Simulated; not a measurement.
# Ge2Li2Ga, PBE: a self-consistent calculation at fixed positions

Program: an electronic-structure code (development build), plane waves with its own PAW datasets. The cell is a crystal's, with a point defect. It was generated, and needn't be a real material.

## Input

Lengths are in Å, energies in eV and positions fractional. Keys for the starting density, mixing and convergence are left out.

```yaml
crystal:
  lattice:
    - [-3.059512, 6.133187, 3.066117]
    - [3.101621, 0.020665, 3.066897]
    - [3.128094, 3.103788, -0.005807]
  atoms:
    - { symbol: Ge, position: [0.292702, 0.755626, 0.483177] }
    - { symbol: Ge, position: [0.744048, 0.267717, 0.451544] }
    - { symbol: Li, position: [0.988802, 0.028488, 0.995228] }
    - { symbol: Li, position: [0.512138, 0.480189, 0.981189] }
    - { symbol: Ga, position: [0.61191, 0.895304, 0.283297] }
kpoints:
  mp_grid: { grid: [3, 5, 5], shift: [0.5, 0.0, 0.0] }
magnetization:
  spin_polarized: false
scf:
  occupations: { method: fermi_dirac }
  lower_state_search: "off"
hamiltonian:
  pseudopotentials: { kind: paw }
  xc: pbe
basis:
  ecutwfc: 420
```

## Result

- Free energy: -12781.5700 eV per cell, -2556.3140 eV per atom (its zero depends on the PAW datasets)
- Energy extrapolated to zero smearing: -12781.5347 eV per cell
- Valence electrons: 47
- k-points at the start of the run: 38
- Spin: not polarised

Electrons near each atom are the smooth valence density's integral over a sphere (radii in Å: Ge 1.40, Li 1.40, Ga 1.40). The spheres may overlap, only waves up to 11 Å⁻¹ are summed, and the values aren't ionic charges.

| Atom | Electrons |
|---|---|
| Ge 1 | 12.71 |
| Ge 2 | 12.76 |
| Li 3 | 2.39 |
| Li 4 | 2.75 |
| Ga 5 | 12.31 |

Long-wave Fourier components of the smooth valence density, as its integral over the cell times exp(-iG·r), in electrons:

| h k l | d, Å | Re | Im |
|---|---|---|---|
| 1 0 0 | 7.086 | -13.1 | 8.58 |
| 0 1 1 | 3.750 | 3.06 | -10.1 |
| 1 0 1 | 3.734 | 13.3 | 6.75 |
| 0 1 0 | 3.702 | 7.08 | 5.55 |
| 0 0 1 | 3.584 | -18.7 | -13.7 |
| 1 1 1 | 3.575 | -14.2 | 9.51 |
| 1 -1 0 | 3.544 | -18.9 | 10.6 |
| 2 0 0 | 3.543 | -14.0 | -5.15 |
| 1 -1 -1 | 3.104 | 14.0 | -8.74 |
| 2 0 1 | 3.080 | 12.3 | 0.21 |
| 1 1 0 | 3.070 | 13.4 | -3.29 |
| 1 0 -1 | 2.842 | -3.24 | -7.67 |
| 2 1 1 | 2.826 | -0.58 | -5.86 |
| 2 -1 0 | 2.816 | 1.98 | -7.63 |

This state isn't known to be the ground state.
